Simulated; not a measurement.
# Pr2Mn2Si2, r2SCAN: a self-consistent calculation at fixed positions

Program: an electronic-structure code (development build), plane waves with its own PAW datasets. The cell is a known structure type with other elements put in, at an estimated volume. It was generated, and needn't be a real material.

## Input

Lengths are in Å, energies in eV and positions fractional. Keys for the starting density, mixing and convergence are left out.

```yaml
crystal:
  lattice:
    - [4.13575415, 0.0, 0.0]
    - [0.0, 4.13575415, 0.0]
    - [0.0, 0.0, 7.36116792]
  atoms:
    - { symbol: Pr, position: [0.0, 0.5, 0.666] }
    - { symbol: Pr, position: [0.5, 0.0, 0.334] }
    - { symbol: Mn, position: [0.0, 0.0, 0.0] }
    - { symbol: Mn, position: [0.5, 0.5, 0.0] }
    - { symbol: Si, position: [0.0, 0.5, 0.216] }
    - { symbol: Si, position: [0.5, 0.0, 0.784] }
kpoints:
  mp_grid: { grid: [4, 4, 3], shift: [0.5, 0.5, 0.0] }
magnetization:
  spin_polarized: false
scf:
  occupations: { method: methfessel_paxton, width: 0.0624 }
  lower_state_search: standard
hamiltonian:
  pseudopotentials: { kind: paw }
  xc: r2scan
basis:
  ecutwfc: 500
```

## Result

- Free energy: -22980.8644 eV per cell, -3830.1441 eV per atom (its zero depends on the PAW datasets)
- Energy extrapolated to zero smearing: -22980.8632 eV per cell
- Valence electrons: 64
- k-points at the start of the run: 6
- Spin: not polarised

Electrons near each atom are the smooth valence density's integral over a sphere (radii in Å: Pr 1.40, Mn 1.40, Si 1.40). The spheres may overlap, only waves up to 11 Å⁻¹ are summed, and the values aren't ionic charges.

| Atom | Electrons |
|---|---|
| Pr 1 | 10.40 |
| Pr 2 | 10.40 |
| Mn 3 | 14.37 |
| Mn 4 | 14.37 |
| Si 5 | 3.38 |
| Si 6 | 3.38 |

Long-wave Fourier components of the smooth valence density, as its integral over the cell times exp(-iG·r), in electrons:

| h k l | d, Å | Re | Im |
|---|---|---|---|
| 0 0 1 | 7.361 | 18.4 | 0.00 |
| 0 0 2 | 3.681 | 12.8 | 0.00 |
| 0 1 1 | 3.606 | 0.00 | -8.80 |
| 0 1 -1 | 3.606 | 0.00 | 8.80 |
| 1 0 1 | 3.606 | 0.00 | 8.80 |
| 1 0 -1 | 3.606 | 0.00 | -8.80 |
| 1 1 0 | 2.924 | 7.82 | 0.00 |
| 1 -1 0 | 2.924 | 7.82 | 0.00 |
| 0 1 2 | 2.749 | 0.00 | 8.97 |
| 0 1 -2 | 2.749 | 0.00 | -8.97 |
| 1 0 2 | 2.749 | 0.00 | -8.97 |
| 1 0 -2 | 2.749 | 0.00 | 8.97 |
| 1 1 1 | 2.718 | 23.9 | 0.00 |
| 1 1 -1 | 2.718 | 23.9 | 0.00 |

This state isn't known to be the ground state.
